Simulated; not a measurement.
# B2Au3Cd, LDA: a self-consistent calculation at fixed positions

Program: an electronic-structure code (development build), plane waves with its own PAW datasets. The cell is a known structure type with other elements put in, at an estimated volume, with no exact symmetry. It was generated, and needn't be a real material.

## Input

Lengths are in Å, energies in eV and positions fractional. Keys for the starting density, mixing and convergence are left out.

```yaml
crystal:
  lattice:
    - [5.97328464, -0.04022692, 0.07936679]
    - [-3.02147965, 5.12193176, 0.048298]
    - [0.04457914, 0.05706367, 3.29759068]
  atoms:
    - { symbol: B, position: [0.384996, 0.677888, 0.963303] }
    - { symbol: B, position: [0.726838, 0.320343, 0.922406] }
    - { symbol: Au, position: [0.48459, 0.019847, 0.493936] }
    - { symbol: Au, position: [0.492907, 0.500255, 0.522629] }
    - { symbol: Au, position: [0.020746, 0.552643, 0.538263] }
    - { symbol: Cd, position: [0.027074, 0.97019, 0.001324] }
kpoints:
  mp_grid: { grid: [4, 4, 6], shift: [0.5, 0.5, 0.0] }
magnetization:
  spin_polarized: false
scf:
  occupations: { method: fermi_dirac }
  lower_state_search: "off"
hamiltonian:
  pseudopotentials: { kind: paw }
  xc: lda
basis:
  ecutwfc: 420
```

## Result

- Free energy: -47007.8470 eV per cell, -7834.6412 eV per atom (its zero depends on the PAW datasets)
- Energy extrapolated to zero smearing: -47007.8081 eV per cell
- Valence electrons: 83
- k-points at the start of the run: 48
- Spin: not polarised

Electrons near each atom are the smooth valence density's integral over a sphere (radii in Å: B 1.15, Au 1.40, Cd 1.40). The spheres may overlap, only waves up to 11 Å⁻¹ are summed, and the values aren't ionic charges.

| Atom | Electrons |
|---|---|
| B 1 | 2.61 |
| B 2 | 2.72 |
| Au 3 | 17.98 |
| Au 4 | 17.94 |
| Au 5 | 18.06 |
| Cd 6 | 18.59 |

Long-wave Fourier components of the smooth valence density, as its integral over the cell times exp(-iG·r), in electrons:

| h k l | d, Å | Re | Im |
|---|---|---|---|
| 1 -1 0 | 5.185 | -1.57 | -11.0 |
| 1 0 0 | 5.121 | -1.02 | -6.47 |
| 0 1 0 | 5.099 | -0.21 | 6.36 |
| 0 0 1 | 3.295 | -20.3 | 5.34 |
| 2 -1 0 | 2.986 | 1.27 | -6.72 |
| 1 -2 0 | 2.973 | 1.17 | -6.53 |
| 1 1 0 | 2.936 | 5.17 | 5.28 |
| 1 0 1 | 2.824 | 22.9 | 2.07 |
| 0 1 1 | 2.813 | 21.1 | -4.60 |
| 1 -1 1 | 2.789 | 21.4 | -1.26 |
| 1 -1 -1 | 2.774 | 20.5 | 1.25 |
| 0 1 -1 | 2.725 | 21.8 | 5.20 |
| 1 0 -1 | 2.721 | 22.2 | -0.12 |
| 2 -2 0 | 2.593 | 37.0 | 1.77 |

This state isn't known to be the ground state.
